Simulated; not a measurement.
# Ru2Hf4, PBE: a self-consistent calculation at fixed positions

Program: an electronic-structure code (development build), plane waves with its own PAW datasets. The cell is a known structure type with other elements put in, then strained and with its atoms displaced. It was generated, and needn't be a real material.

## Input

Lengths are in Å, energies in eV and positions fractional. Keys for the starting density, mixing and convergence are left out.

```yaml
crystal:
  lattice:
    - [-3.241016, 3.228559, 2.653724]
    - [3.224802, -3.246964, 2.656396]
    - [3.245195, 3.251143, -2.67617]
  atoms:
    - { symbol: Ru, position: [0.250212, 0.245771, 0.957151] }
    - { symbol: Ru, position: [0.762544, 0.745422, 0.9977] }
    - { symbol: Hf, position: [0.656822, 0.179274, 0.83796] }
    - { symbol: Hf, position: [0.20919, 0.399441, 0.530877] }
    - { symbol: Hf, position: [0.335955, 0.917546, 0.210549] }
    - { symbol: Hf, position: [0.852432, 0.633021, 0.489194] }
kpoints:
  mp_grid: { grid: [5, 5, 4], shift: [0.5, 0.0, 0.5] }
magnetization:
  spin_polarized: false
scf:
  occupations: { method: fermi_dirac, width: 0.0632 }
  lower_state_search: "off"
hamiltonian:
  pseudopotentials: { kind: paw }
  xc: pbe
basis:
  ecutwfc: 420
```

## Result

- Free energy: -74643.4320 eV per cell, -12440.5720 eV per atom (its zero depends on the PAW datasets)
- Energy extrapolated to zero smearing: -74643.3904 eV per cell
- Valence electrons: 136
- k-points at the start of the run: 50
- Spin: not polarised

Electrons near each atom are the smooth valence density's integral over a sphere (radii in Å: Ru 1.40, Hf 1.40). The spheres may overlap, only waves up to 11 Å⁻¹ are summed, and the values aren't ionic charges.

| Atom | Electrons |
|---|---|
| Ru 1 | 15.57 |
| Ru 2 | 15.59 |
| Hf 3 | 24.22 |
| Hf 4 | 24.20 |
| Hf 5 | 24.22 |
| Hf 6 | 24.18 |

Long-wave Fourier components of the smooth valence density, as its integral over the cell times exp(-iG·r), in electrons:

| h k l | d, Å | Re | Im |
|---|---|---|---|
| 0 0 1 | 4.581 | -0.86 | 3.74 |
| 1 -1 0 | 4.575 | -2.51 | -16.5 |
| 0 1 -1 | 4.121 | 6.99 | 1.88 |
| 1 0 -1 | 4.117 | -1.39 | 7.46 |
| 1 0 0 | 4.093 | -3.43 | -3.98 |
| 0 1 0 | 4.092 | -3.72 | -5.30 |
| 1 -1 1 | 3.240 | -14.0 | 0.25 |
| 1 -1 -1 | 3.235 | 7.77 | -7.80 |
| 1 1 -1 | 2.655 | 44.3 | -8.54 |
| 0 1 -2 | 2.554 | -51.6 | 0.64 |
| 1 0 -2 | 2.551 | 45.4 | 9.48 |
| 1 -2 1 | 2.546 | 31.7 | 1.71 |
| 2 -1 -1 | 2.543 | -48.7 | -3.93 |
| 2 -1 0 | 2.538 | 40.9 | -4.74 |

This state isn't known to be the ground state.
